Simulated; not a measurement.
# CeIr2Si2, r2SCAN +U: a self-consistent calculation at fixed positions

Program: an electronic-structure code (development build), plane waves with its own PAW datasets. The cell matches entry 1535978 of the Crystallography Open Database, at 1.030 times its volume per atom.

## Input

Lengths are in Å, energies in eV and positions fractional. Keys for the starting density, mixing and convergence are left out.

```yaml
crystal:
  lattice:
    - [-2.06400409, 2.06400409, 5.13431242]
    - [2.06400409, -2.06400409, 5.13431242]
    - [2.06400409, 2.06400409, -5.13431242]
  atoms:
    - { symbol: Ce, position: [0.0, 0.0, 0.0], spin: 1.0 }
    - { symbol: Ir, position: [0.75, 0.25, 0.5], spin: 1.0 }
    - { symbol: Ir, position: [0.25, 0.75, 0.5], spin: 1.0 }
    - { symbol: Si, position: [0.3758, 0.3758, 0.0], spin: 0.0 }
    - { symbol: Si, position: [0.6242, 0.6242, 0.0], spin: 0.0 }
kpoints:
  mp_grid: { grid: [5, 5, 6], shift: [0.0, 0.0, 0.0] }
magnetization:
  spin_polarized: true
scf:
  occupations: { method: fermi_dirac }
hamiltonian:
  pseudopotentials: { kind: paw }
  xc: r2scan
  hubbard:
    projectors: all-electron-ortho-atomic
    sites: [{ species: Ce, l: f, u: 5.34, j: 0.47 }]
basis:
  ecutwfc: 500
```

## Result

- Free energy: -31770.4252 eV per cell, -6354.0850 eV per atom (its zero depends on the PAW datasets)
- Energy extrapolated to zero smearing: -31770.3951 eV per cell
- Valence electrons: 54
- k-points at the start of the run: 76 (the crystal's symmetry wasn't imposed)
- Spin: collinear
- Total spin moment of the cell: about 1.1 μB

Electrons near each atom are the smooth valence density's integral over a sphere (radii in Å: Ce 1.40, Ir 1.40, Si 1.40). The spheres may overlap, only waves up to 11 Å⁻¹ are summed, and the values aren't ionic charges. The spin moments are the program's own, from other spheres that don't overlap.

| Atom | Electrons | Spin moment, μB |
|---|---|---|
| Ce 1 | 9.32 | 1.01 |
| Ir 2 | 16.22 | 0.00 |
| Ir 3 | 16.22 | 0.00 |
| Si 4 | 3.89 | 0.00 |
| Si 5 | 3.89 | 0.00 |

Eigenvalues of the Hubbard occupation matrices (spin up; spin down):

- Ce 1 4f: 0.00 0.01 0.01 0.01 0.01 0.01 0.99; 0.00 0.00 0.01 0.01 0.01 0.01 0.01

Long-wave Fourier components of the smooth valence density, as its integral over the cell times exp(-iG·r), in electrons:

| h k l | d, Å | Re | Im |
|---|---|---|---|
| 1 1 -1 | 5.134 | -19.7 | 0.00 |
| 0 1 0 | 3.830 | 3.82 | 0.00 |
| 0 1 -1 | 3.830 | 3.83 | 0.00 |
| 1 0 0 | 3.830 | 3.83 | 0.00 |
| 1 0 -1 | 3.830 | 3.82 | 0.00 |
| 0 0 1 | 2.919 | -13.2 | 0.00 |
| 1 -1 0 | 2.919 | -13.2 | 0.00 |
| 1 2 -2 | 2.635 | 4.51 | 0.00 |
| 1 2 -1 | 2.635 | 4.49 | 0.00 |
| 2 1 -2 | 2.635 | 4.49 | 0.00 |
| 2 1 -1 | 2.635 | 4.51 | 0.00 |
| 2 2 -2 | 2.567 | 18.6 | 0.00 |
| 0 2 -1 | 2.538 | 19.7 | 0.00 |
| 1 1 0 | 2.538 | 19.7 | 0.00 |

This state isn't known to be the ground state. An open f shell has many self-consistent states, and a run often ends in a higher one.
